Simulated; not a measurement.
# N2Zr2, a composed functional: a self-consistent calculation at fixed positions

Program: an electronic-structure code (development build), plane waves with its own PAW datasets. The cell is a known structure type with other elements put in, then strained and with its atoms displaced. It was generated, and needn't be a real material.

## Input

Lengths are in Å, energies in eV and positions fractional. Keys for the starting density, mixing and convergence are left out.

```yaml
crystal:
  lattice:
    - [3.092113, -0.033824, 0.005264]
    - [-0.033824, 3.161599, 0.029711]
    - [0.010023, 0.056569, 5.684271]
  atoms:
    - { symbol: "N", position: [0.020183, 0.416621, 0.108386] }
    - { symbol: "N", position: [0.448557, 0.001195, 0.907417] }
    - { symbol: Zr, position: [0.970934, 0.479219, 0.657678] }
    - { symbol: Zr, position: [0.515363, 0.973635, 0.34317] }
kpoints:
  mp_grid: { grid: [4, 4, 2], shift: [0, 0, 0] }
magnetization:
  spin_polarized: false
scf:
  occupations: { method: fermi_dirac }
hamiltonian:
  pseudopotentials: { kind: paw }
  xc: { preset: r2scan0, exx: 0.109 }
basis:
  ecutwfc: 500
```

## Result

The hybrid ran on the mesh above. Its free energy and density were then corrected to a 6×6×3 mesh, by adding the change that an r2SCAN run showed between the two meshes.

- Free energy: -9155.1449 eV per cell, -2288.7862 eV per atom (its zero depends on the PAW datasets)
- Valence electrons: 34
- k-points at the start of the run: 20
- Spin: not polarised

Electrons near each atom are the smooth valence density's integral over a sphere (radii in Å: N 1.02, Zr 1.40). The spheres may overlap, only waves up to 11 Å⁻¹ are summed, and the values aren't ionic charges.

| Atom | Electrons |
|---|---|
| N 1 | 4.49 |
| N 2 | 4.46 |
| Zr 3 | 10.18 |
| Zr 4 | 10.21 |

Long-wave Fourier components of the smooth valence density, as its integral over the cell times exp(-iG·r), in electrons:

| h k l | d, Å | Re | Im |
|---|---|---|---|
| 0 0 1 | 5.684 | -3.26 | -0.34 |
| 0 1 0 | 3.161 | 0.44 | -1.57 |
| 1 0 0 | 3.092 | 0.07 | 0.16 |
| 0 0 2 | 2.842 | -2.30 | -0.18 |
| 0 1 1 | 2.785 | 0.82 | -6.74 |
| 0 1 -1 | 2.740 | 0.15 | 4.04 |
| 1 0 1 | 2.720 | -0.08 | 3.24 |
| 1 0 -1 | 2.712 | 0.06 | -6.93 |
| 1 -1 0 | 2.234 | -11.6 | 1.46 |
| 1 1 0 | 2.187 | -11.3 | -2.95 |
| 0 1 2 | 2.134 | -1.55 | 10.3 |
| 1 0 2 | 2.096 | 0.26 | -10.9 |
| 0 1 -2 | 2.093 | 2.43 | -10.2 |
| 1 0 -2 | 2.088 | -1.03 | 9.56 |

This state isn't known to be the ground state.
